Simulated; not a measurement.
# O4Ag4Cs4Au, PBE: a self-consistent calculation at fixed positions

Program: an electronic-structure code (development build), plane waves with its own PAW datasets. The cell is a crystal's, with a point defect. It was generated, and needn't be a real material.

## Input

Lengths are in Å, energies in eV and positions fractional. Keys for the starting density, mixing and convergence are left out.

```yaml
crystal:
  lattice:
    - [0.006864, -0.105895, 6.107678]
    - [5.22414, -5.332498, 3.152016]
    - [5.210002, 5.325224, -3.140064]
  atoms:
    - { symbol: O, position: [0.229854, 0.796959, 0.759101] }
    - { symbol: O, position: [0.959413, 0.802178, 0.204672] }
    - { symbol: O, position: [0.300985, 0.214249, 0.234256] }
    - { symbol: O, position: [0.566205, 0.206519, 0.803573] }
    - { symbol: Ag, position: [0.112522, 0.499401, 0.198203] }
    - { symbol: Ag, position: [0.393093, 0.204036, 0.463522] }
    - { symbol: Ag, position: [0.372644, 0.497423, 0.79064] }
    - { symbol: Ag, position: [0.17745, 0.784218, 0.540519] }
    - { symbol: Cs, position: [0.814557, 0.183861, 0.217754] }
    - { symbol: Cs, position: [0.051084, 0.195991, 0.812715] }
    - { symbol: Cs, position: [0.747551, 0.8177, 0.856012] }
    - { symbol: Cs, position: [0.447259, 0.827548, 0.186573] }
    - { symbol: Au, position: [0.609905, 0.562796, 0.517134] }
kpoints:
  mp_grid: { grid: [4, 3, 3], shift: [0.5, 0.5, 0.0] }
magnetization:
  spin_polarized: false
scf:
  occupations: { method: fermi_dirac, width: 0.0382 }
hamiltonian:
  pseudopotentials: { kind: paw }
  xc: pbe
basis:
  ecutwfc: 420
```

## Result

- Free energy: -68457.5092 eV per cell, -5265.9622 eV per atom (its zero depends on the PAW datasets)
- Energy extrapolated to zero smearing: -68457.4979 eV per cell
- Valence electrons: 155
- k-points at the start of the run: 18
- Spin: not polarised

Electrons near each atom are the smooth valence density's integral over a sphere (radii in Å: O 0.95, Ag 1.40, Cs 1.40, Au 1.40). The spheres may overlap, only waves up to 11 Å⁻¹ are summed, and the values aren't ionic charges.

| Atom | Electrons |
|---|---|
| O 1 | 5.81 |
| O 2 | 5.49 |
| O 3 | 5.77 |
| O 4 | 5.46 |
| Ag 5 | 17.99 |
| Ag 6 | 18.62 |
| Ag 7 | 17.97 |
| Ag 8 | 18.86 |
| Cs 9 | 6.72 |
| Cs 10 | 6.71 |
| Cs 11 | 6.75 |
| Cs 12 | 6.72 |
| Au 13 | 17.78 |

Long-wave Fourier components of the smooth valence density, as its integral over the cell times exp(-iG·r), in electrons:

| h k l | d, Å | Re | Im |
|---|---|---|---|
| 0 1 0 | 7.423 | -24.3 | 6.02 |
| 0 0 1 | 7.413 | -25.4 | 1.19 |
| 1 1 -1 | 5.365 | -14.4 | -24.7 |
| 1 1 0 | 5.274 | 9.47 | 22.9 |
| 0 1 -1 | 5.274 | 10.8 | -1.57 |
| 1 0 -1 | 5.264 | 17.5 | 30.3 |
| 0 1 1 | 5.217 | -5.42 | -7.99 |
| 1 0 0 | 5.206 | -15.5 | -36.3 |
| 1 2 -1 | 3.788 | -1.94 | -29.2 |
| 1 1 -2 | 3.781 | 10.5 | -15.4 |
| 1 2 0 | 3.745 | 4.20 | 23.1 |
| 1 0 -2 | 3.735 | -11.5 | 27.4 |
| 0 2 0 | 3.711 | -15.2 | -9.09 |
| 0 0 2 | 3.706 | -14.3 | -2.79 |

This state isn't known to be the ground state.
